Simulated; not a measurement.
# Ho8Ge4, PBE: a self-consistent calculation at fixed positions

Program: an electronic-structure code (development build), plane waves with its own PAW datasets. The cell is a known structure type with other elements put in, then strained and with its atoms displaced. It was generated, and needn't be a real material.

## Input

Lengths are in Å, energies in eV and positions fractional. Keys for the starting density, mixing and convergence are left out.

```yaml
crystal:
  lattice:
    - [7.951584, -0.154449, -0.012853]
    - [-0.090399, 4.588437, -0.058488]
    - [-0.015488, -0.12042, 9.846111]
  atoms:
    - { symbol: Ho, position: [0.810059, 0.272462, 0.069616] }
    - { symbol: Ho, position: [0.661799, 0.771715, 0.568422] }
    - { symbol: Ho, position: [0.324846, 0.279727, 0.414405] }
    - { symbol: Ho, position: [0.190904, 0.716782, 0.915944] }
    - { symbol: Ho, position: [0.018319, 0.234701, 0.670002] }
    - { symbol: Ho, position: [0.510546, 0.726595, 0.170868] }
    - { symbol: Ho, position: [0.464271, 0.235769, 0.790259] }
    - { symbol: Ho, position: [0.003294, 0.715528, 0.31282] }
    - { symbol: Ge, position: [0.227519, 0.268717, 0.100635] }
    - { symbol: Ge, position: [0.234637, 0.701953, 0.6199] }
    - { symbol: Ge, position: [0.705544, 0.212561, 0.394259] }
    - { symbol: Ge, position: [0.760342, 0.803985, 0.906381] }
kpoints:
  mp_grid: { grid: [3, 4, 2], shift: [0.5, 0.0, 0.5] }
magnetization:
  spin_polarized: false
scf:
  occupations: { method: fermi_dirac }
  lower_state_search: "off"
hamiltonian:
  pseudopotentials: { kind: paw }
  xc: pbe
basis:
  ecutwfc: 420
```

## Result

- Free energy: -107721.6047 eV per cell, -8976.8004 eV per atom (its zero depends on the PAW datasets)
- Energy extrapolated to zero smearing: -107718.8808 eV per cell
- Valence electrons: 224
- k-points at the start of the run: 12
- Spin: not polarised

Electrons near each atom are the smooth valence density's integral over a sphere (radii in Å: Ho 1.40, Ge 1.40). The spheres may overlap, only waves up to 11 Å⁻¹ are summed, and the values aren't ionic charges.

| Atom | Electrons |
|---|---|
| Ho 1 | 18.97 |
| Ho 2 | 18.94 |
| Ho 3 | 18.94 |
| Ho 4 | 18.97 |
| Ho 5 | 18.92 |
| Ho 6 | 18.88 |
| Ho 7 | 18.86 |
| Ho 8 | 18.85 |
| Ge 9 | 12.85 |
| Ge 10 | 12.98 |
| Ge 11 | 12.89 |
| Ge 12 | 12.84 |

Long-wave Fourier components of the smooth valence density, as its integral over the cell times exp(-iG·r), in electrons:

| h k l | d, Å | Re | Im |
|---|---|---|---|
| 0 0 1 | 9.844 | -1.07 | 0.98 |
| 1 0 0 | 7.947 | -4.07 | -6.87 |
| 1 0 -1 | 6.195 | -6.50 | 0.35 |
| 1 0 1 | 6.172 | 12.1 | 2.25 |
| 0 0 2 | 4.922 | 5.13 | -5.23 |
| 0 1 0 | 4.585 | -7.95 | -1.31 |
| 0 1 -1 | 4.197 | -4.06 | -4.61 |
| 1 0 -2 | 4.192 | -5.54 | 11.8 |
| 1 0 2 | 4.177 | 6.19 | 10.4 |
| 0 1 1 | 4.117 | -0.19 | 12.9 |
| 1 -1 0 | 4.040 | 0.92 | 14.6 |
| 2 0 0 | 3.974 | -20.9 | -10.6 |
| 1 1 0 | 3.906 | -8.42 | 17.0 |
| 1 -1 1 | 3.764 | -19.1 | 1.56 |

This state isn't known to be the ground state.
